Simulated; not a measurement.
# Al2V4O8, a composed functional: a self-consistent calculation at fixed positions

Program: an electronic-structure code (development build), plane waves with its own PAW datasets. The cell is strained, with displaced atoms. It was generated, and needn't be a real material. It carries a charge of +2 e.

## Input

Lengths are in Å, energies in eV and positions fractional. Keys for the starting density, mixing and convergence are left out.

```yaml
crystal:
  lattice:
    - [0.109411, 4.045475, 4.003648]
    - [4.230699, -0.050829, 4.163887]
    - [4.145775, 4.12079, 0.034095]
  atoms:
    - { symbol: Al, position: [0.008309, 0.982613, 0.014214] }
    - { symbol: Al, position: [0.251497, 0.26142, 0.232635] }
    - { symbol: V, position: [0.651342, 0.626562, 0.610573] }
    - { symbol: V, position: [0.101866, 0.640217, 0.625906] }
    - { symbol: V, position: [0.642372, 0.621568, 0.143434] }
    - { symbol: V, position: [0.610813, 0.130071, 0.619587] }
    - { symbol: O, position: [0.357298, 0.380777, 0.378316] }
    - { symbol: O, position: [0.376618, 0.879301, 0.85757] }
    - { symbol: O, position: [0.374882, 0.378816, 0.872642] }
    - { symbol: O, position: [0.897929, 0.369188, 0.874305] }
    - { symbol: O, position: [0.863458, 0.370745, 0.401239] }
    - { symbol: O, position: [0.871926, 0.87024, 0.883528] }
    - { symbol: O, position: [0.355416, 0.887772, 0.37133] }
    - { symbol: O, position: [0.894191, 0.881236, 0.376607] }
kpoints:
  mp_grid: { grid: [4, 4, 4], shift: [0.0, 0.0, 0.0] }
magnetization:
  spin_polarized: false
scf:
  occupations: { method: fermi_dirac }
  lower_state_search: "off"
hamiltonian:
  pseudopotentials: { kind: paw }
  xc: { exchange: slater, correlation: pbe }
total_charge: 2
basis:
  ecutwfc: 420
```

## Result

- Free energy: -16761.8172 eV per cell, -1197.2727 eV per atom (its zero depends on the PAW datasets)
- Energy extrapolated to zero smearing: -16761.6545 eV per cell
- Valence electrons: 104
- k-points at the start of the run: 36
- Spin: not polarised

Electrons near each atom are the smooth valence density's integral over a sphere (radii in Å: Al 1.40, V 1.40, O 0.95). The spheres may overlap, only waves up to 11 Å⁻¹ are summed, and the values aren't ionic charges.

| Atom | Electrons |
|---|---|
| Al 1 | 4.17 |
| Al 2 | 4.18 |
| V 3 | 12.57 |
| V 4 | 12.93 |
| V 5 | 12.56 |
| V 6 | 12.62 |
| O 7 | 5.66 |
| O 8 | 5.70 |
| O 9 | 5.69 |
| O 10 | 5.63 |
| O 11 | 5.74 |
| O 12 | 5.68 |
| O 13 | 5.64 |
| O 14 | 5.77 |

Long-wave Fourier components of the smooth valence density, as the integral over the cell of the density times exp(-iG·r), in electrons:

| h k l | d, Å | Re | Im |
|---|---|---|---|
| 0 1 0 | 4.851 | -12.7 | 13.5 |
| 1 1 1 | 4.771 | -13.7 | -13.8 |
| 0 0 1 | 4.719 | -15.9 | 12.5 |
| 1 0 0 | 4.604 | -9.34 | 13.9 |
| 0 1 1 | 4.130 | 1.01 | -0.08 |
| 1 0 1 | 4.107 | 0.40 | -0.50 |
| 1 1 0 | 4.062 | -3.37 | 0.21 |
| 1 2 1 | 2.967 | 0.64 | -2.45 |
| 0 1 -1 | 2.934 | 0.67 | -0.99 |
| 1 1 2 | 2.922 | 0.90 | 4.47 |
| 1 -1 0 | 2.902 | 1.02 | -5.33 |
| 2 1 1 | 2.844 | 0.26 | -3.21 |
| 1 0 -1 | 2.829 | 0.44 | -2.23 |
| 0 2 1 | 2.521 | 9.18 | 8.46 |

This state isn't known to be the ground state.
